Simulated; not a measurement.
# Tl4Pd2Lu2, a composed functional: a self-consistent calculation at fixed positions

Program: an electronic-structure code (development build), plane waves with its own PAW datasets. The cell is a known structure type with other elements put in, then strained and with its atoms displaced. It was generated, and needn't be a real material.

## Input

Lengths are in Å, energies in eV and positions fractional. Keys for the starting density, mixing and convergence are left out.

```yaml
crystal:
  lattice:
    - [4.207047, 0.019275, -0.015307]
    - [2.079928, -5.275593, 0.088257]
    - [0.02774, 0.141984, -7.845297]
  atoms:
    - { symbol: Tl, position: [0.168546, 0.705946, 0.434034] }
    - { symbol: Tl, position: [0.838016, 0.285992, 0.957757] }
    - { symbol: Tl, position: [0.857849, 0.302946, 0.565419] }
    - { symbol: Tl, position: [0.181116, 0.701674, 0.050637] }
    - { symbol: Pd, position: [0.312059, 0.42004, 0.752358] }
    - { symbol: Pd, position: [0.732602, 0.587186, 0.240662] }
    - { symbol: Lu, position: [0.461738, 0.142918, 0.259717] }
    - { symbol: Lu, position: [0.541078, 0.903506, 0.758017] }
kpoints:
  mp_grid: { grid: [5, 4, 3], shift: [0.5, 0.0, 0.0] }
magnetization:
  spin_polarized: false
scf:
  occupations: { method: fermi_dirac, width: 0.0146 }
  lower_state_search: "off"
hamiltonian:
  pseudopotentials: { kind: paw }
  xc:
    exchange: { pbe: { weight: 1.0, kappa: 0.702, mu: 0.2405 } }
    correlation: lyp
basis:
  ecutwfc: 420
```

## Result

- Free energy: -89292.2169 eV per cell, -11161.5271 eV per atom (its zero depends on the PAW datasets)
- Energy extrapolated to zero smearing: -89292.2159 eV per cell
- Valence electrons: 138
- k-points at the start of the run: 31
- Spin: not polarised

Electrons near each atom are the smooth valence density's integral over a sphere (radii in Å: Tl 1.40, Pd 1.40, Lu 1.40). The spheres may overlap, only waves up to 11 Å⁻¹ are summed, and the values aren't ionic charges.

| Atom | Electrons |
|---|---|
| Tl 1 | 11.51 |
| Tl 2 | 11.55 |
| Tl 3 | 11.53 |
| Tl 4 | 11.55 |
| Pd 5 | 17.57 |
| Pd 6 | 17.58 |
| Lu 7 | 22.79 |
| Lu 8 | 22.80 |

Long-wave Fourier components of the smooth valence density, as its integral over the cell times exp(-iG·r), in electrons:

| h k l | d, Å | Re | Im |
|---|---|---|---|
| 0 0 1 | 7.841 | 1.95 | -0.59 |
| 0 1 0 | 5.282 | -7.36 | -4.02 |
| 0 1 -1 | 4.456 | -0.02 | -2.41 |
| 0 1 1 | 4.309 | -0.85 | 5.27 |
| 0 0 2 | 3.921 | -39.9 | 2.42 |
| 1 0 0 | 3.920 | -26.5 | -0.03 |
| 1 1 0 | 3.897 | -17.6 | 5.01 |
| 1 0 1 | 3.535 | 5.64 | -1.56 |
| 1 1 -1 | 3.499 | 0.68 | -1.19 |
| 1 1 1 | 3.480 | 2.78 | -0.44 |
| 1 0 -1 | 3.479 | -7.42 | 4.41 |
| 0 1 -2 | 3.204 | -9.58 | -1.68 |
| 0 1 2 | 3.095 | -11.2 | 7.16 |
| 1 0 2 | 2.800 | 50.2 | -5.39 |

This state isn't known to be the ground state.
